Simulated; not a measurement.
# Ru2K2O8, PBE: a self-consistent calculation at fixed positions

Program: an electronic-structure code (development build), plane waves with its own PAW datasets. The cell is a slab in vacuum. It was generated, and needn't be a real material.

## Input

Lengths are in Å, energies in eV and positions fractional. Keys for the starting density, mixing and convergence are left out.

```yaml
crystal:
  lattice:
    - [5.620978, 0.0, 0.0]
    - [2.961039, 7.1929, 0.0]
    - [0.0, 0.0, 13.950398]
  atoms:
    - { symbol: Ru, position: [0.070134, 0.877855, 0.142211] }
    - { symbol: Ru, position: [0.350076, 0.289644, 0.233754] }
    - { symbol: K, position: [0.643413, 0.70263, 0.328865] }
    - { symbol: K, position: [0.780322, 0.450738, 0.049532] }
    - { symbol: O, position: [0.382679, 0.714304, 0.162894] }
    - { symbol: O, position: [0.335854, 0.084326, 0.299867] }
    - { symbol: O, position: [0.865755, 0.790483, 0.070633] }
    - { symbol: O, position: [0.489453, 0.246376, 0.118184] }
    - { symbol: O, position: [0.030245, 0.447232, 0.219613] }
    - { symbol: O, position: [0.075509, 0.073636, 0.077045] }
    - { symbol: O, position: [0.548532, 0.373156, 0.307934] }
    - { symbol: O, position: [0.926424, 0.908071, 0.262216] }
kpoints:
  mp_grid: { grid: [4, 3, 1], shift: [0.5, 0.5, 0.0] }
magnetization:
  spin_polarized: false
scf:
  occupations: { method: fermi_dirac }
  lower_state_search: "off"
hamiltonian:
  pseudopotentials: { kind: paw }
  xc: pbe
basis:
  ecutwfc: 420
```

## Result

- Free energy: -19364.8532 eV per cell, -1613.7378 eV per atom (its zero depends on the PAW datasets)
- Energy extrapolated to zero smearing: -19364.6688 eV per cell
- Valence electrons: 98
- k-points at the start of the run: 6
- Spin: not polarised

Electrons near each atom are the smooth valence density's integral over a sphere (radii in Å: Ru 1.40, K 1.40, O 0.95). The spheres may overlap, only waves up to 11 Å⁻¹ are summed, and the values aren't ionic charges.

| Atom | Electrons |
|---|---|
| Ru 1 | 16.29 |
| Ru 2 | 16.31 |
| K 3 | 7.81 |
| K 4 | 7.80 |
| O 5 | 5.62 |
| O 6 | 5.48 |
| O 7 | 5.51 |
| O 8 | 5.58 |
| O 9 | 5.62 |
| O 10 | 5.57 |
| O 11 | 5.53 |
| O 12 | 5.51 |

Long-wave Fourier components of the smooth valence density, as its integral over the cell times exp(-iG·r), in electrons:

| h k l | d, Å | Re | Im |
|---|---|---|---|
| 0 0 1 | 13.950 | 30.3 | -75.3 |
| 0 1 0 | 7.193 | 3.05 | -1.82 |
| 0 0 2 | 6.975 | -30.1 | -28.8 |
| 0 1 1 | 6.393 | 0.49 | -0.24 |
| 0 1 -1 | 6.393 | 7.33 | 4.96 |
| 1 1 0 | 5.272 | 2.41 | 7.78 |
| 1 0 0 | 5.198 | 2.30 | -7.61 |
| 0 1 2 | 5.007 | 4.41 | 0.35 |
| 0 1 -2 | 5.007 | -3.41 | 14.9 |
| 1 1 1 | 4.932 | 20.2 | 2.49 |
| 1 1 -1 | 4.932 | -0.65 | 0.93 |
| 1 0 1 | 4.871 | 2.71 | 1.82 |
| 1 0 -1 | 4.871 | 26.1 | -3.29 |
| 0 0 3 | 4.650 | -3.15 | 1.55 |

This state isn't known to be the ground state.
